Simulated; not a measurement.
# Ag2, PBE: a self-consistent calculation at fixed positions

Program: an electronic-structure code (development build), plane waves with its own PAW datasets. The system is an isolated atom, molecule or cluster in a periodic box.

## Input

Lengths are in Å, energies in eV and positions fractional. Keys for the starting density, mixing and convergence are left out.

```yaml
crystal:
  lattice:
    - [9.708003, 0.0, 0.0]
    - [0.0, 6.852634, 0.0]
    - [0.0, 0.0, 11.338933]
  atoms:
    - { symbol: Ag, position: [0.590794, 0.188483, 0.948129] }
    - { symbol: Ag, position: [0.912828, 0.038161, 0.775502] }
kpoints:
  mp_grid: { grid: [1, 1, 1], shift: [0.0, 0.0, 0.0] }
magnetization:
  spin_polarized: false
scf:
  occupations: { method: fermi_dirac }
  lower_state_search: "off"
hamiltonian:
  pseudopotentials: { kind: paw }
  xc: pbe
basis:
  ecutwfc: 420
```

## Result

- Free energy: -15176.7625 eV per cell, -7588.3813 eV per atom (its zero depends on the PAW datasets)
- Energy extrapolated to zero smearing: -15176.7522 eV per cell
- Valence electrons: 38
- k-points at the start of the run: 1
- Spin: not polarised

Electrons near each atom are the smooth valence density's integral over a sphere (radii in Å: Ag 1.40). The spheres may overlap, only waves up to 11 Å⁻¹ are summed, and the values aren't ionic charges.

| Atom | Electrons |
|---|---|
| Ag 1 | 17.76 |
| Ag 2 | 17.76 |

Long-wave Fourier components of the smooth valence density, as its integral over the cell times exp(-iG·r), in electrons:

| h k l | d, Å | Re | Im |
|---|---|---|---|
| 0 0 1 | 11.339 | 20.4 | 24.0 |
| 1 0 0 | 9.708 | 0.22 | 19.4 |
| 1 0 1 | 7.374 | -23.7 | 20.5 |
| 1 0 -1 | 7.374 | 0.61 | 0.50 |
| 0 1 0 | 6.853 | 23.4 | -20.2 |
| 0 1 1 | 5.865 | 17.6 | 2.78 |
| 0 1 -1 | 5.865 | -0.32 | -33.6 |
| 0 0 2 | 5.670 | -2.59 | 15.5 |
| 1 1 0 | 5.598 | 18.9 | 21.4 |
| 1 -1 0 | 5.598 | -1.94 | 2.30 |
| 1 1 1 | 5.020 | -4.67 | 32.0 |
| 1 1 -1 | 5.020 | 15.2 | -0.32 |
| 1 -1 1 | 5.020 | -19.1 | 0.04 |
| 1 -1 -1 | 5.020 | -2.35 | -13.9 |

This state isn't known to be the ground state.
